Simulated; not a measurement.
# Ba2Fe2Ge6, PBE: a self-consistent calculation at fixed positions

Program: an electronic-structure code (development build), plane waves with its own PAW datasets. The cell is a known structure type with other elements put in, then strained and with its atoms displaced. It was generated, and needn't be a real material.

## Input

Lengths are in Å, energies in eV and positions fractional. Keys for the starting density, mixing and convergence are left out.

```yaml
crystal:
  lattice:
    - [6.230367, 0.041681, 0.010716]
    - [-3.079086, 5.367236, 0.010228]
    - [0.008436, 0.014168, 4.901754]
  atoms:
    - { symbol: Ba, position: [0.341925, 0.663333, 0.25992] }
    - { symbol: Ba, position: [0.65981, 0.335545, 0.757585] }
    - { symbol: Fe, position: [0.99361, 0.992026, 0.025318] }
    - { symbol: Fe, position: [0.006025, 0.015665, 0.490327] }
    - { symbol: Ge, position: [0.203609, 0.352295, 0.740528] }
    - { symbol: Ge, position: [0.671052, 0.855424, 0.707786] }
    - { symbol: Ge, position: [0.199033, 0.835839, 0.738038] }
    - { symbol: Ge, position: [0.827517, 0.656242, 0.226857] }
    - { symbol: Ge, position: [0.334008, 0.149623, 0.248428] }
    - { symbol: Ge, position: [0.824922, 0.165405, 0.217454] }
kpoints:
  mp_grid: { grid: [4, 4, 4], shift: [0.0, 0.5, 0.0] }
magnetization:
  spin_polarized: false
scf:
  occupations: { method: fermi_dirac }
  lower_state_search: "off"
hamiltonian:
  pseudopotentials: { kind: paw }
  xc: pbe
basis:
  ecutwfc: 420
```

## Result

- Free energy: -46627.0403 eV per cell, -4662.7040 eV per atom (its zero depends on the PAW datasets)
- Energy extrapolated to zero smearing: -46626.9889 eV per cell
- Valence electrons: 136
- k-points at the start of the run: 32
- Spin: not polarised

Electrons near each atom are the smooth valence density's integral over a sphere (radii in Å: Ba 1.40, Fe 1.40, Ge 1.40). The spheres may overlap, only waves up to 11 Å⁻¹ are summed, and the values aren't ionic charges.

| Atom | Electrons |
|---|---|
| Ba 1 | 7.72 |
| Ba 2 | 7.68 |
| Fe 3 | 17.25 |
| Fe 4 | 17.15 |
| Ge 5 | 13.24 |
| Ge 6 | 13.37 |
| Ge 7 | 13.14 |
| Ge 8 | 13.46 |
| Ge 9 | 13.50 |
| Ge 10 | 13.51 |

Long-wave Fourier components of the smooth valence density, as its integral over the cell times exp(-iG·r), in electrons:

| h k l | d, Å | Re | Im |
|---|---|---|---|
| 1 0 0 | 5.425 | 27.8 | -1.33 |
| 0 1 0 | 5.388 | 34.5 | -0.64 |
| 1 -1 0 | 5.362 | 30.8 | 0.89 |
| 0 0 1 | 4.902 | -0.71 | -3.20 |
| 1 0 1 | 3.648 | 15.4 | -2.00 |
| 0 1 1 | 3.636 | -11.1 | -4.71 |
| 1 0 -1 | 3.626 | -10.5 | 9.11 |
| 1 -1 1 | 3.618 | -13.3 | -6.50 |
| 1 -1 -1 | 3.618 | 10.4 | -0.44 |
| 0 1 -1 | 3.615 | 8.13 | 1.48 |
| 1 1 0 | 3.130 | 11.7 | 0.93 |
| 2 -1 0 | 3.115 | 11.5 | 0.40 |
| 1 -2 0 | 3.094 | 10.5 | 3.57 |
| 2 0 0 | 2.712 | -15.4 | 4.87 |

This state isn't known to be the ground state.
